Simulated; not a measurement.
# S4Au2Nb2, r2SCAN: a self-consistent calculation at fixed positions

Program: an electronic-structure code (development build), plane waves with its own PAW datasets. The cell is a known structure type with other elements put in, then strained and with its atoms displaced. It was generated, and needn't be a real material.

## Input

Lengths are in Å, energies in eV and positions fractional. Keys for the starting density, mixing and convergence are left out.

```yaml
crystal:
  lattice:
    - [1.647339, 2.74942, 0.023843]
    - [-1.645391, 2.748296, -0.040693]
    - [0.301351, -0.045425, 14.809493]
  atoms:
    - { symbol: S, position: [0.00544, 0.002284, 0.157843] }
    - { symbol: S, position: [0.989838, 0.998987, 0.656893] }
    - { symbol: S, position: [0.008058, 0.004017, 0.342413] }
    - { symbol: S, position: [0.006052, 0.999184, 0.846003] }
    - { symbol: Au, position: [0.00933, 0.988765, 0.50045] }
    - { symbol: Au, position: [0.006475, 0.98612, 0.997887] }
    - { symbol: Nb, position: [0.326393, 0.346151, 0.252054] }
    - { symbol: Nb, position: [0.678382, 0.662783, 0.749824] }
kpoints:
  mp_grid: { grid: [6, 6, 2], shift: [0.0, 0.5, 0.5] }
magnetization:
  spin_polarized: false
scf:
  occupations: { method: fermi_dirac, width: 0.1118 }
  lower_state_search: "off"
hamiltonian:
  pseudopotentials: { kind: paw }
  xc: r2scan
basis:
  ecutwfc: 500
```

## Result

- Free energy: -39083.0882 eV per cell, -4885.3860 eV per atom (its zero depends on the PAW datasets)
- Energy extrapolated to zero smearing: -39083.0777 eV per cell
- Valence electrons: 88
- k-points at the start of the run: 36
- Spin: not polarised

Electrons near each atom are the smooth valence density's integral over a sphere (radii in Å: S 1.32, Au 1.40, Nb 1.40). The spheres may overlap, only waves up to 11 Å⁻¹ are summed, and the values aren't ionic charges.

| Atom | Electrons |
|---|---|
| S 1 | 5.88 |
| S 2 | 5.94 |
| S 3 | 5.98 |
| S 4 | 5.93 |
| Au 5 | 17.92 |
| Au 6 | 17.95 |
| Nb 7 | 12.20 |
| Nb 8 | 12.11 |

Long-wave Fourier components of the smooth valence density, as its integral over the cell times exp(-iG·r), in electrons:

| h k l | d, Å | Re | Im |
|---|---|---|---|
| 0 0 1 | 14.800 | -0.10 | 0.21 |
| 0 0 2 | 7.400 | 3.77 | 0.71 |
| 0 0 3 | 4.934 | 0.44 | 1.13 |
| 0 0 4 | 3.700 | 34.3 | 0.39 |
| 0 0 5 | 2.960 | -0.71 | 0.89 |
| 1 0 0 | 2.825 | 25.7 | -1.16 |
| 0 1 0 | 2.822 | 24.5 | 1.86 |
| 0 1 -1 | 2.792 | 10.8 | -0.18 |
| 1 0 1 | 2.791 | -11.4 | 0.46 |
| 1 0 -1 | 2.759 | 11.4 | -0.15 |
| 0 1 1 | 2.754 | -10.4 | 0.68 |
| 1 1 0 | 2.749 | 24.1 | 0.72 |
| 1 1 -1 | 2.706 | -10.1 | 0.52 |
| 1 1 1 | 2.700 | 10.1 | -0.10 |

This state isn't known to be the ground state.
